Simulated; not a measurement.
# As4O6KN3, PBE: a self-consistent calculation at fixed positions

Program: an electronic-structure code (development build), plane waves with its own PAW datasets. The cell is disordered. It was generated, and needn't be a real material.

## Input

Lengths are in Å, energies in eV and positions fractional. Keys for the starting density, mixing and convergence are left out.

```yaml
crystal:
  lattice:
    - [6.630734, -0.896967, -0.590819]
    - [-0.972266, 5.687044, 0.057508]
    - [1.541313, -0.43867, 6.494529]
  atoms:
    - { symbol: As, position: [0.482756, 0.189927, 0.490017] }
    - { symbol: As, position: [0.153818, 0.368694, 0.391434] }
    - { symbol: As, position: [0.311111, 0.493725, 0.779474] }
    - { symbol: As, position: [0.906755, 0.064719, 0.032123] }
    - { symbol: O, position: [0.814272, 0.360949, 0.283342] }
    - { symbol: O, position: [0.742496, 0.388109, 0.990061] }
    - { symbol: O, position: [0.557016, 0.756741, 0.013613] }
    - { symbol: O, position: [0.049003, 0.539223, 0.068826] }
    - { symbol: O, position: [0.446017, 0.967365, 0.838162] }
    - { symbol: O, position: [0.255067, 0.779074, 0.547795] }
    - { symbol: K, position: [0.802125, 0.82291, 0.546054] }
    - { symbol: "N", position: [0.113881, 0.803762, 0.849181] }
    - { symbol: "N", position: [0.426397, 0.383605, 0.09014] }
    - { symbol: "N", position: [0.262753, 0.981648, 0.128393] }
kpoints:
  mp_grid: { grid: [3, 4, 3], shift: [0.5, 0.0, 0.0] }
magnetization:
  spin_polarized: false
scf:
  occupations: { method: fermi_dirac }
  lower_state_search: "off"
hamiltonian:
  pseudopotentials: { kind: paw }
  xc: pbe
basis:
  ecutwfc: 420
```

## Result

- Free energy: -25484.5169 eV per cell, -1820.3226 eV per atom (its zero depends on the PAW datasets)
- Energy extrapolated to zero smearing: -25484.3332 eV per cell
- Valence electrons: 120
- k-points at the start of the run: 19
- Spin: not polarised

Electrons near each atom are the smooth valence density's integral over a sphere (radii in Å: As 1.40, O 0.95, K 1.40, N 1.02). The spheres may overlap, only waves up to 11 Å⁻¹ are summed, and the values aren't ionic charges.

| Atom | Electrons |
|---|---|
| As 1 | 13.48 |
| As 2 | 13.48 |
| As 3 | 13.43 |
| As 4 | 13.34 |
| O 5 | 5.31 |
| O 6 | 5.19 |
| O 7 | 5.25 |
| O 8 | 5.25 |
| O 9 | 5.21 |
| O 10 | 5.32 |
| K 11 | 7.80 |
| N 12 | 4.18 |
| N 13 | 4.16 |
| N 14 | 4.10 |

Long-wave Fourier components of the smooth valence density, as its integral over the cell times exp(-iG·r), in electrons:

| h k l | d, Å | Re | Im |
|---|---|---|---|
| 0 0 1 | 6.604 | 6.93 | -0.28 |
| 1 0 0 | 6.356 | -1.70 | -16.3 |
| 0 1 0 | 5.499 | -5.80 | -13.3 |
| 1 -1 0 | 4.923 | -2.84 | 11.6 |
| 1 0 1 | 4.907 | 18.4 | -2.38 |
| 0 1 -1 | 4.337 | 20.5 | 6.18 |
| 1 0 -1 | 4.310 | -0.66 | 22.8 |
| 1 -1 1 | 4.256 | -1.26 | 11.3 |
| 0 1 1 | 4.122 | -14.4 | 8.43 |
| 1 -1 -1 | 3.696 | 3.58 | 6.97 |
| 1 1 0 | 3.667 | -0.90 | 16.1 |
| 0 0 2 | 3.302 | 26.7 | 4.66 |
| 1 1 1 | 3.262 | 9.13 | -7.24 |
| 2 -1 0 | 3.179 | 9.46 | 18.1 |

This state isn't known to be the ground state.
